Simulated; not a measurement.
# Hf2W4, PBE: a self-consistent calculation at fixed positions

Program: an electronic-structure code (development build), plane waves with its own PAW datasets. The cell matches entry 1537908 of the Crystallography Open Database, at 0.971 times its volume per atom.

## Input

Lengths are in Å, energies in eV and positions fractional. Keys for the starting density, mixing and convergence are left out.

```yaml
crystal:
  lattice:
    - [0.0, 3.758907, 3.758907]
    - [3.758907, 0.0, 3.758907]
    - [3.758907, 3.758907, 0.0]
  atoms:
    - { symbol: Hf, position: [0.0, 0.0, 0.0] }
    - { symbol: Hf, position: [0.25, 0.25, 0.25] }
    - { symbol: W, position: [0.625, 0.625, 0.625] }
    - { symbol: W, position: [0.125, 0.625, 0.625] }
    - { symbol: W, position: [0.625, 0.625, 0.125] }
    - { symbol: W, position: [0.625, 0.125, 0.625] }
kpoints:
  mp_grid: { grid: [4, 4, 4], shift: [0.0, 0.0, 0.0] }
magnetization:
  spin_polarized: false
scf:
  occupations: { method: fermi_dirac }
  lower_state_search: "off"
hamiltonian:
  pseudopotentials: { kind: paw }
  xc: pbe
basis:
  ecutwfc: 420
```

## Result

- Free energy: -72983.0153 eV per cell, -12163.8359 eV per atom (its zero depends on the PAW datasets)
- Energy extrapolated to zero smearing: -72982.9920 eV per cell
- Valence electrons: 108
- k-points at the start of the run: 8
- Spin: not polarised

Electrons near each atom are the smooth valence density's integral over a sphere (radii in Å: Hf 1.40, W 1.40). The spheres may overlap, only waves up to 11 Å⁻¹ are summed, and the values aren't ionic charges.

| Atom | Electrons |
|---|---|
| Hf 1 | 23.97 |
| Hf 2 | 23.97 |
| W 3 | 12.79 |
| W 4 | 12.79 |
| W 5 | 12.79 |
| W 6 | 12.79 |

Long-wave Fourier components of the smooth valence density, as its integral over the cell times exp(-iG·r), in electrons:

| h k l | d, Å | Re | Im |
|---|---|---|---|
| 0 0 1 | 4.340 | 6.72 | -6.72 |
| 0 1 0 | 4.340 | 6.72 | -6.72 |
| 1 0 0 | 4.340 | 6.72 | -6.72 |
| 1 1 1 | 4.340 | 6.72 | 6.72 |
| 0 1 -1 | 2.658 | 31.9 | 0.00 |
| 1 0 -1 | 2.658 | 31.9 | 0.00 |
| 1 1 2 | 2.658 | 31.9 | 0.00 |
| 1 2 1 | 2.658 | 31.9 | 0.00 |
| 1 -1 0 | 2.658 | 31.9 | 0.00 |
| 2 1 1 | 2.658 | 31.9 | 0.00 |
| 0 2 1 | 2.267 | 20.7 | 20.7 |
| 1 2 2 | 2.267 | 20.7 | -20.7 |
| 1 -1 1 | 2.267 | 20.7 | -20.7 |
| 1 -1 -1 | 2.267 | 20.7 | 20.7 |

This state isn't known to be the ground state.
